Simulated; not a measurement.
# NaCd4As3, r2SCAN: a self-consistent calculation at fixed positions

Program: an electronic-structure code (development build), plane waves with its own PAW datasets. The cell matches entry 4326071 of the Crystallography Open Database, at 1.003 times its volume per atom.

## Input

Lengths are in Å, energies in eV and positions fractional. Keys for the starting density, mixing and convergence are left out.

```yaml
crystal:
  lattice:
    - [2.22933, 3.861306, 0.0]
    - [-2.22933, 3.861306, 0.0]
    - [0.0, -2.574204, 11.237232]
  atoms:
    - { symbol: Na, position: [0.5, 0.5, 0.5] }
    - { symbol: Cd, position: [0.09568, 0.09568, 0.28704] }
    - { symbol: Cd, position: [0.90432, 0.90432, 0.71296] }
    - { symbol: Cd, position: [0.29908, 0.29908, 0.89724] }
    - { symbol: Cd, position: [0.70092, 0.70092, 0.10276] }
    - { symbol: As, position: [0.22053, 0.22053, 0.66159] }
    - { symbol: As, position: [0.77947, 0.77947, 0.33841] }
    - { symbol: As, position: [0.0, 0.0, 0.0] }
kpoints:
  mp_grid: { grid: [5, 5, 2], shift: [0.0, 0.0, 0.5] }
magnetization:
  spin_polarized: false
scf:
  occupations: { method: fermi_dirac, width: 0.0429 }
  lower_state_search: "off"
hamiltonian:
  pseudopotentials: { kind: paw }
  xc: r2scan
basis:
  ecutwfc: 500
```

## Result

- Free energy: -49157.4936 eV per cell, -6144.6867 eV per atom (its zero depends on the PAW datasets)
- Energy extrapolated to zero smearing: -49157.4924 eV per cell
- Valence electrons: 134
- k-points at the start of the run: 15
- Spin: not polarised

Electrons near each atom are the smooth valence density's integral over a sphere (radii in Å: Na 1.40, Cd 1.40, As 1.40). The spheres may overlap, only waves up to 11 Å⁻¹ are summed, and the values aren't ionic charges.

| Atom | Electrons |
|---|---|
| Na 1 | 8.22 |
| Cd 2 | 18.76 |
| Cd 3 | 18.76 |
| Cd 4 | 18.69 |
| Cd 5 | 18.69 |
| As 6 | 14.17 |
| As 7 | 14.17 |
| As 8 | 14.09 |

Long-wave Fourier components of the smooth valence density, as its integral over the cell times exp(-iG·r), in electrons:

| h k l | d, Å | Re | Im |
|---|---|---|---|
| 0 0 1 | 11.237 | 12.4 | 0.00 |
| 0 0 2 | 5.619 | -12.3 | 0.00 |
| 1 1 -1 | 3.836 | 24.8 | 0.00 |
| 0 1 0 | 3.836 | 24.8 | 0.00 |
| 1 0 0 | 3.836 | 24.8 | 0.00 |
| 1 1 0 | 3.764 | -16.7 | 0.00 |
| 0 1 -1 | 3.764 | -16.7 | 0.00 |
| 1 0 -1 | 3.764 | -16.7 | 0.00 |
| 0 0 3 | 3.746 | 35.9 | 0.00 |
| 1 1 -2 | 3.510 | 22.5 | 0.00 |
| 0 1 1 | 3.510 | 22.5 | 0.00 |
| 1 0 1 | 3.510 | 22.5 | 0.00 |
| 1 1 1 | 3.351 | -36.1 | 0.00 |
| 0 1 -2 | 3.351 | -36.1 | 0.00 |

This state isn't known to be the ground state.
